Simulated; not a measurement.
# GeSi, a composed functional: a self-consistent calculation at fixed positions

Program: an electronic-structure code (development build), plane waves with its own PAW datasets. The cell is a crystal's, with a point defect. It was generated, and needn't be a real material.

## Input

Lengths are in Å, energies in eV and positions fractional. Keys for the starting density, mixing and convergence are left out.

```yaml
crystal:
  lattice:
    - [-3.0838, 0.00067, 3.124873]
    - [1.512017, -1.56593, 1.532219]
    - [1.513075, 1.568716, 1.533946]
  atoms:
    - { symbol: Ge, position: [0.994076, 0.998367, 0.949966] }
    - { symbol: Si, position: [0.45525, 0.523982, 0.436297] }
kpoints:
  mp_grid: { grid: [4, 7, 7], shift: [0.5, 0.0, 0.5] }
magnetization:
  spin_polarized: false
scf:
  occupations: { method: fermi_dirac }
  lower_state_search: "off"
hamiltonian:
  pseudopotentials: { kind: paw }
  xc: { exchange: { pbe: 0.45, rpbe: 0.55 }, correlation: lyp }
basis:
  ecutwfc: 420
```

## Result

- Free energy: -4934.4178 eV per cell, -2467.2089 eV per atom (its zero depends on the PAW datasets)
- Energy extrapolated to zero smearing: -4934.4017 eV per cell
- Valence electrons: 18
- k-points at the start of the run: 98
- Spin: not polarised

Electrons near each atom are the smooth valence density's integral over a sphere (radii in Å: Ge 1.40, Si 1.40). The spheres may overlap, only waves up to 11 Å⁻¹ are summed, and the values aren't ionic charges.

| Atom | Electrons |
|---|---|
| Ge 1 | 13.15 |
| Si 2 | 3.41 |

Long-wave Fourier components of the smooth valence density, as the integral over the cell of the density times exp(-iG·r), in electrons:

| h k l | d, Å | Re | Im |
|---|---|---|---|
| 1 0 0 | 4.390 | 9.35 | -0.19 |
| 0 0 1 | 2.536 | 7.76 | 2.47 |
| 0 1 0 | 2.533 | 8.15 | 0.18 |
| 1 0 1 | 2.204 | 7.54 | 2.85 |
| 1 1 0 | 2.201 | 8.07 | 0.41 |
| 2 0 0 | 2.195 | 8.00 | 0.70 |
| 1 0 -1 | 2.188 | 7.73 | -2.16 |
| 1 -1 0 | 2.187 | 7.99 | 0.30 |
| 0 1 1 | 2.153 | 7.49 | 2.51 |
| 1 1 1 | 1.944 | 6.70 | 2.51 |
| 1 -1 -1 | 1.923 | 6.81 | -2.03 |
| 2 0 1 | 1.666 | 5.83 | 2.50 |
| 2 1 0 | 1.665 | 6.33 | 0.58 |
| 2 0 -1 | 1.653 | 6.14 | -1.45 |

This state isn't known to be the ground state.
